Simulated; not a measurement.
# Y2Rb2Te8, a composed functional: a self-consistent calculation at fixed positions

Program: an electronic-structure code (development build), plane waves with its own PAW datasets. The cell is a known structure type with other elements put in, then strained and with its atoms displaced. It was generated, and needn't be a real material.

## Input

Lengths are in Å, energies in eV and positions fractional. Keys for the starting density, mixing and convergence are left out.

```yaml
crystal:
  lattice:
    - [6.764146, -0.008768, 0.007186]
    - [-0.008768, 6.783041, -0.010947]
    - [0.009399, -0.01432, 8.870531]
  atoms:
    - { symbol: "Y", position: [0.264078, 0.23618, 0.487782] }
    - { symbol: "Y", position: [0.76031, 0.752554, 0.477974] }
    - { symbol: Rb, position: [0.225189, 0.239135, 0.972425] }
    - { symbol: Rb, position: [0.774929, 0.746383, 0.015192] }
    - { symbol: Te, position: [0.620502, 0.110682, 0.285659] }
    - { symbol: Te, position: [0.390507, 0.601655, 0.313937] }
    - { symbol: Te, position: [0.887927, 0.370101, 0.313693] }
    - { symbol: Te, position: [0.073357, 0.897541, 0.297743] }
    - { symbol: Te, position: [0.64663, 0.410273, 0.72516] }
    - { symbol: Te, position: [0.372943, 0.899099, 0.725223] }
    - { symbol: Te, position: [0.935975, 0.117498, 0.696454] }
    - { symbol: Te, position: [0.114185, 0.593603, 0.729452] }
kpoints:
  mp_grid: { grid: [3, 3, 2], shift: [0.0, 0.0, 0.0] }
magnetization:
  spin_polarized: false
scf:
  occupations: { method: fermi_dirac, width: 0.0898 }
  lower_state_search: "off"
hamiltonian:
  pseudopotentials: { kind: paw }
  xc:
    exchange: { pbe: { weight: 1.0, kappa: 1.088, mu: 0.1922 } }
    correlation: { pbe: { weight: 1.0, beta: 0.0547 } }
basis:
  ecutwfc: 420
```

## Result

- Free energy: -69918.5288 eV per cell, -5826.5441 eV per atom (its zero depends on the PAW datasets)
- Energy extrapolated to zero smearing: -69918.5106 eV per cell
- Valence electrons: 168
- k-points at the start of the run: 10
- Spin: not polarised

Electrons near each atom are the smooth valence density's integral over a sphere (radii in Å: Y 1.40, Rb 1.40, Te 1.40). The spheres may overlap, only waves up to 11 Å⁻¹ are summed, and the values aren't ionic charges.

| Atom | Electrons |
|---|---|
| Y 1 | 8.82 |
| Y 2 | 8.84 |
| Rb 3 | 7.51 |
| Rb 4 | 7.48 |
| Te 5 | 14.26 |
| Te 6 | 14.13 |
| Te 7 | 14.26 |
| Te 8 | 14.20 |
| Te 9 | 14.10 |
| Te 10 | 14.15 |
| Te 11 | 14.16 |
| Te 12 | 14.13 |

Long-wave Fourier components of the smooth valence density, as its integral over the cell times exp(-iG·r), in electrons:

| h k l | d, Å | Re | Im |
|---|---|---|---|
| 0 0 1 | 8.870 | -34.5 | 0.64 |
| 0 1 0 | 6.783 | 0.48 | -3.23 |
| 1 0 0 | 6.764 | 9.59 | 0.95 |
| 0 1 -1 | 5.397 | -0.42 | 6.22 |
| 1 0 1 | 5.384 | 6.71 | 1.60 |
| 0 1 1 | 5.380 | 0.47 | -1.87 |
| 1 0 -1 | 5.373 | -10.0 | -3.57 |
| 1 -1 0 | 4.796 | -7.13 | -0.69 |
| 1 1 0 | 4.783 | 13.8 | -6.03 |
| 0 0 2 | 4.435 | -56.7 | 15.6 |
| 1 -1 1 | 4.225 | 7.43 | -6.67 |
| 1 -1 -1 | 4.212 | -0.64 | 1.32 |
| 1 1 -1 | 4.212 | -21.2 | 4.59 |
| 1 1 1 | 4.209 | 2.11 | 0.16 |

This state isn't known to be the ground state.
